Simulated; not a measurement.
# LiBa2RuO6, PBE: a self-consistent calculation at fixed positions

Program: an electronic-structure code (development build), plane waves with its own PAW datasets. The cell is a known structure type with other elements put in, at an estimated volume. It was generated, and needn't be a real material.

## Input

Lengths are in Å, energies in eV and positions fractional. Keys for the starting density, mixing and convergence are left out.

```yaml
crystal:
  lattice:
    - [0.0, 4.018085, 4.018085]
    - [4.018085, 0.0, 4.018085]
    - [4.018085, 4.018085, 0.0]
  atoms:
    - { symbol: Li, position: [0.5, 0.5, 0.5] }
    - { symbol: Ba, position: [0.25, 0.25, 0.25] }
    - { symbol: Ba, position: [0.75, 0.75, 0.75] }
    - { symbol: Ru, position: [0.0, 0.0, 0.0] }
    - { symbol: O, position: [0.767, 0.233, 0.233] }
    - { symbol: O, position: [0.233, 0.767, 0.233] }
    - { symbol: O, position: [0.233, 0.767, 0.767] }
    - { symbol: O, position: [0.767, 0.233, 0.767] }
    - { symbol: O, position: [0.233, 0.233, 0.767] }
    - { symbol: O, position: [0.767, 0.767, 0.233] }
kpoints:
  mp_grid: { grid: [4, 4, 4], shift: [0.0, 0.0, 0.0] }
magnetization:
  spin_polarized: false
scf:
  occupations: { method: gaussian, width: 0.0192 }
  lower_state_search: "off"
hamiltonian:
  pseudopotentials: { kind: paw }
  xc: pbe
basis:
  ecutwfc: 420
```

## Result

- Free energy: -21391.2532 eV per cell, -2139.1253 eV per atom (its zero depends on the PAW datasets)
- Energy extrapolated to zero smearing: -21391.2527 eV per cell
- Valence electrons: 75
- k-points at the start of the run: 8
- Spin: not polarised

Electrons near each atom are the smooth valence density's integral over a sphere (radii in Å: Li 1.40, Ba 1.40, Ru 1.40, O 0.95). The spheres may overlap, only waves up to 11 Å⁻¹ are summed, and the values aren't ionic charges.

| Atom | Electrons |
|---|---|
| Li 1 | 3.13 |
| Ba 2 | 7.40 |
| Ba 3 | 7.40 |
| Ru 4 | 16.67 |
| O 5 | 5.67 |
| O 6 | 5.67 |
| O 7 | 5.67 |
| O 8 | 5.67 |
| O 9 | 5.67 |
| O 10 | 5.67 |

Long-wave Fourier components of the smooth valence density, as its integral over the cell times exp(-iG·r), in electrons:

| h k l | d, Å | Re | Im |
|---|---|---|---|
| 0 0 1 | 4.640 | 13.5 | 0.00 |
| 0 1 0 | 4.640 | 13.5 | 0.00 |
| 1 0 0 | 4.640 | 13.5 | 0.00 |
| 1 1 1 | 4.640 | 13.5 | 0.00 |
| 0 1 1 | 4.018 | 13.7 | 0.00 |
| 1 0 1 | 4.018 | 13.7 | 0.00 |
| 1 1 0 | 4.018 | 13.7 | 0.00 |
| 0 1 -1 | 2.841 | 8.59 | 0.00 |
| 1 0 -1 | 2.841 | 8.59 | 0.00 |
| 1 1 2 | 2.841 | 8.59 | 0.00 |
| 1 2 1 | 2.841 | 8.59 | 0.00 |
| 1 -1 0 | 2.841 | 8.59 | 0.00 |
| 2 1 1 | 2.841 | 8.59 | 0.00 |
| 0 1 2 | 2.423 | 5.04 | 0.00 |

This state isn't known to be the ground state.
